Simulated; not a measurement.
# Nb5O9Ca2, r2SCAN: a self-consistent calculation at fixed positions

Program: an electronic-structure code (development build), plane waves with its own PAW datasets. The cell is a known structure type with other elements put in, at an estimated volume. It was generated, and needn't be a real material.

## Input

Lengths are in Å, energies in eV and positions fractional. Keys for the starting density, mixing and convergence are left out.

```yaml
crystal:
  lattice:
    - [4.089024, 0.0, 0.0]
    - [0.0, 4.089024, 0.0]
    - [0.0, 0.0, 11.991699]
  atoms:
    - { symbol: Nb, position: [0.0, 0.5, 0.5] }
    - { symbol: Nb, position: [0.5, 0.0, 0.5] }
    - { symbol: O, position: [0.0, 0.0, 0.5] }
    - { symbol: O, position: [0.5, 0.5, 0.153] }
    - { symbol: O, position: [0.5, 0.5, 0.847] }
    - { symbol: Ca, position: [0.0, 0.0, 0.1636] }
    - { symbol: Ca, position: [0.0, 0.0, 0.8364] }
    - { symbol: Nb, position: [0.5, 0.5, 0.3296] }
    - { symbol: Nb, position: [0.5, 0.5, 0.6704] }
    - { symbol: Nb, position: [0.5, 0.5, 0.0] }
    - { symbol: O, position: [0.5, 0.0, 0.0] }
    - { symbol: O, position: [0.0, 0.5, 0.0] }
    - { symbol: O, position: [0.5, 0.0, 0.306] }
    - { symbol: O, position: [0.0, 0.5, 0.306] }
    - { symbol: O, position: [0.5, 0.0, 0.694] }
    - { symbol: O, position: [0.0, 0.5, 0.694] }
kpoints:
  mp_grid: { grid: [5, 5, 2], shift: [0.0, 0.0, 0.0] }
magnetization:
  spin_polarized: false
scf:
  occupations: { method: fermi_dirac }
  lower_state_search: "off"
hamiltonian:
  pseudopotentials: { kind: paw }
  xc: r2scan
basis:
  ecutwfc: 500
```

## Result

- Free energy: -31597.8751 eV per cell, -1974.8672 eV per atom (its zero depends on the PAW datasets)
- Energy extrapolated to zero smearing: -31597.8050 eV per cell
- Valence electrons: 139
- k-points at the start of the run: 12
- Spin: not polarised

Electrons near each atom are the smooth valence density's integral over a sphere (radii in Å: Nb 1.40, O 0.95, Ca 1.40). The spheres may overlap, only waves up to 11 Å⁻¹ are summed, and the values aren't ionic charges.

| Atom | Electrons |
|---|---|
| Nb 1 | 11.73 |
| Nb 2 | 11.73 |
| O 3 | 5.91 |
| O 4 | 5.84 |
| O 5 | 5.84 |
| Ca 6 | 8.27 |
| Ca 7 | 8.27 |
| Nb 8 | 11.76 |
| Nb 9 | 11.76 |
| Nb 10 | 12.38 |
| O 11 | 5.77 |
| O 12 | 5.77 |
| O 13 | 5.77 |
| O 14 | 5.77 |
| O 15 | 5.77 |
| O 16 | 5.77 |

Long-wave Fourier components of the smooth valence density, as its integral over the cell times exp(-iG·r), in electrons:

| h k l | d, Å | Re | Im |
|---|---|---|---|
| 0 0 1 | 11.992 | -9.99 | 0.00 |
| 0 0 2 | 5.996 | 8.98 | 0.00 |
| 0 1 0 | 4.089 | -18.2 | 0.00 |
| 1 0 0 | 4.089 | -18.2 | 0.00 |
| 0 0 3 | 3.997 | 7.64 | 0.00 |
| 0 1 1 | 3.870 | -3.91 | 0.00 |
| 0 1 -1 | 3.870 | -3.91 | 0.00 |
| 1 0 1 | 3.870 | -3.91 | 0.00 |
| 1 0 -1 | 3.870 | -3.91 | 0.00 |
| 0 1 2 | 3.378 | 2.67 | 0.00 |
| 0 1 -2 | 3.378 | 2.67 | 0.00 |
| 1 0 2 | 3.378 | 2.67 | 0.00 |
| 1 0 -2 | 3.378 | 2.67 | 0.00 |
| 0 0 4 | 2.998 | 18.1 | 0.00 |

This state isn't known to be the ground state.
